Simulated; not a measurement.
# Tl3Al, r2SCAN: a self-consistent calculation at fixed positions

Program: an electronic-structure code (development build), plane waves with its own PAW datasets. The cell is a known structure type with other elements put in, at an estimated volume. It was generated, and needn't be a real material.

## Input

Lengths are in Å, energies in eV and positions fractional. Keys for the starting density, mixing and convergence are left out.

```yaml
crystal:
  lattice:
    - [4.494597, 0.0, 0.0]
    - [0.0, 4.494597, 0.0]
    - [0.0, 0.0, 4.494597]
  atoms:
    - { symbol: Tl, position: [0.0, 0.5, 0.5] }
    - { symbol: Tl, position: [0.5, 0.0, 0.5] }
    - { symbol: Tl, position: [0.5, 0.5, 0.0] }
    - { symbol: Al, position: [0.0, 0.0, 0.0] }
kpoints:
  mp_grid: { grid: [4, 4, 4], shift: [0.5, 0.5, 0.5] }
magnetization:
  spin_polarized: false
scf:
  occupations: { method: fermi_dirac }
  lower_state_search: "off"
hamiltonian:
  pseudopotentials: { kind: paw }
  xc: r2scan
basis:
  ecutwfc: 500
```

## Result

- Free energy: -34914.6509 eV per cell, -8728.6627 eV per atom (its zero depends on the PAW datasets)
- Energy extrapolated to zero smearing: -34914.6229 eV per cell
- Valence electrons: 42
- k-points at the start of the run: 4
- Spin: not polarised

Electrons near each atom are the smooth valence density's integral over a sphere (radii in Å: Tl 1.40, Al 1.40). The spheres may overlap, only waves up to 11 Å⁻¹ are summed, and the values aren't ionic charges.

| Atom | Electrons |
|---|---|
| Tl 1 | 11.40 |
| Tl 2 | 11.40 |
| Tl 3 | 11.40 |
| Al 4 | 1.80 |

Long-wave Fourier components of the smooth valence density, as its integral over the cell times exp(-iG·r), in electrons:

| h k l | d, Å | Re | Im |
|---|---|---|---|
| 0 0 1 | 4.495 | -8.13 | 0.00 |
| 0 1 0 | 4.495 | -8.13 | 0.00 |
| 1 0 0 | 4.495 | -8.13 | 0.00 |
| 0 1 1 | 3.178 | -6.82 | 0.00 |
| 0 1 -1 | 3.178 | -6.82 | 0.00 |
| 1 0 1 | 3.178 | -6.82 | 0.00 |
| 1 0 -1 | 3.178 | -6.82 | 0.00 |
| 1 1 0 | 3.178 | -6.82 | 0.00 |
| 1 -1 0 | 3.178 | -6.82 | 0.00 |
| 1 1 1 | 2.595 | 17.6 | 0.00 |
| 1 1 -1 | 2.595 | 17.6 | 0.00 |
| 1 -1 1 | 2.595 | 17.6 | 0.00 |
| 1 -1 -1 | 2.595 | 17.6 | 0.00 |
| 0 0 2 | 2.247 | 13.9 | 0.00 |

This state isn't known to be the ground state.
